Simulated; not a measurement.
# Se4Ho2Rb2, a composed functional: a self-consistent calculation at fixed positions

Program: an electronic-structure code (development build), plane waves with its own PAW datasets. The cell is strained, with displaced atoms. It was generated, and needn't be a real material.

## Input

Lengths are in Å, energies in eV and positions fractional. Keys for the starting density, mixing and convergence are left out.

```yaml
crystal:
  lattice:
    - [6.103419, 3.500905, 0.018802]
    - [-2.012592, 3.463005, 0.022071]
    - [2.031395, 1.213178, 7.732308]
  atoms:
    - { symbol: Se, position: [0.257099, 0.512662, 0.708012] }
    - { symbol: Se, position: [0.768177, 0.019488, 0.689689] }
    - { symbol: Se, position: [0.241492, 0.995772, 0.29231] }
    - { symbol: Se, position: [0.729489, 0.494551, 0.303325] }
    - { symbol: Ho, position: [0.975051, 0.498177, 0.505426] }
    - { symbol: Ho, position: [0.504174, 0.002428, 0.497682] }
    - { symbol: Rb, position: [0.982777, 0.010855, 0.000622] }
    - { symbol: Rb, position: [0.513624, 0.505819, 0.997311] }
kpoints:
  mp_grid: { grid: [3, 5, 3], shift: [0.5, 0.0, 0.5] }
magnetization:
  spin_polarized: false
scf:
  occupations: { method: gaussian, width: 0.1695 }
  lower_state_search: "off"
hamiltonian:
  pseudopotentials: { kind: paw }
  xc:
    exchange: { pbe: { weight: 1.0, kappa: 0.834, mu: 0.1637 } }
    correlation: { pbe: { weight: 1.0, beta: 0.0708 } }
basis:
  ecutwfc: 420
```

## Result

- Free energy: -50722.8162 eV per cell, -6340.3520 eV per atom (its zero depends on the PAW datasets)
- Energy extrapolated to zero smearing: -50722.4222 eV per cell
- Valence electrons: 124
- k-points at the start of the run: 23
- Spin: not polarised

Electrons near each atom are the smooth valence density's integral over a sphere (radii in Å: Se 1.40, Ho 1.40, Rb 1.40). The spheres may overlap, only waves up to 11 Å⁻¹ are summed, and the values aren't ionic charges.

| Atom | Electrons |
|---|---|
| Se 1 | 15.06 |
| Se 2 | 15.22 |
| Se 3 | 15.04 |
| Se 4 | 15.18 |
| Ho 5 | 19.03 |
| Ho 6 | 18.98 |
| Rb 7 | 7.51 |
| Rb 8 | 7.50 |

Long-wave Fourier components of the smooth valence density, as its integral over the cell times exp(-iG·r), in electrons:

| h k l | d, Å | Re | Im |
|---|---|---|---|
| 0 0 1 | 7.726 | -41.5 | 0.24 |
| 1 0 0 | 6.723 | -0.32 | 4.62 |
| 1 0 1 | 6.029 | 0.30 | -1.80 |
| 1 0 -1 | 4.461 | 0.05 | -6.64 |
| 0 1 0 | 4.005 | -0.07 | -1.26 |
| 1 0 2 | 3.880 | 0.95 | 3.64 |
| 0 0 2 | 3.863 | 1.24 | -1.27 |
| 0 1 1 | 3.572 | -0.15 | -0.96 |
| 0 1 -1 | 3.540 | -0.88 | 2.14 |
| 2 0 1 | 3.481 | -12.6 | -3.13 |
| 1 -1 0 | 3.454 | -18.7 | -1.30 |
| 1 1 0 | 3.428 | -12.3 | -2.49 |
| 2 0 0 | 3.361 | -8.37 | 3.41 |
| 1 1 1 | 3.337 | -7.81 | 2.11 |

This state isn't known to be the ground state.
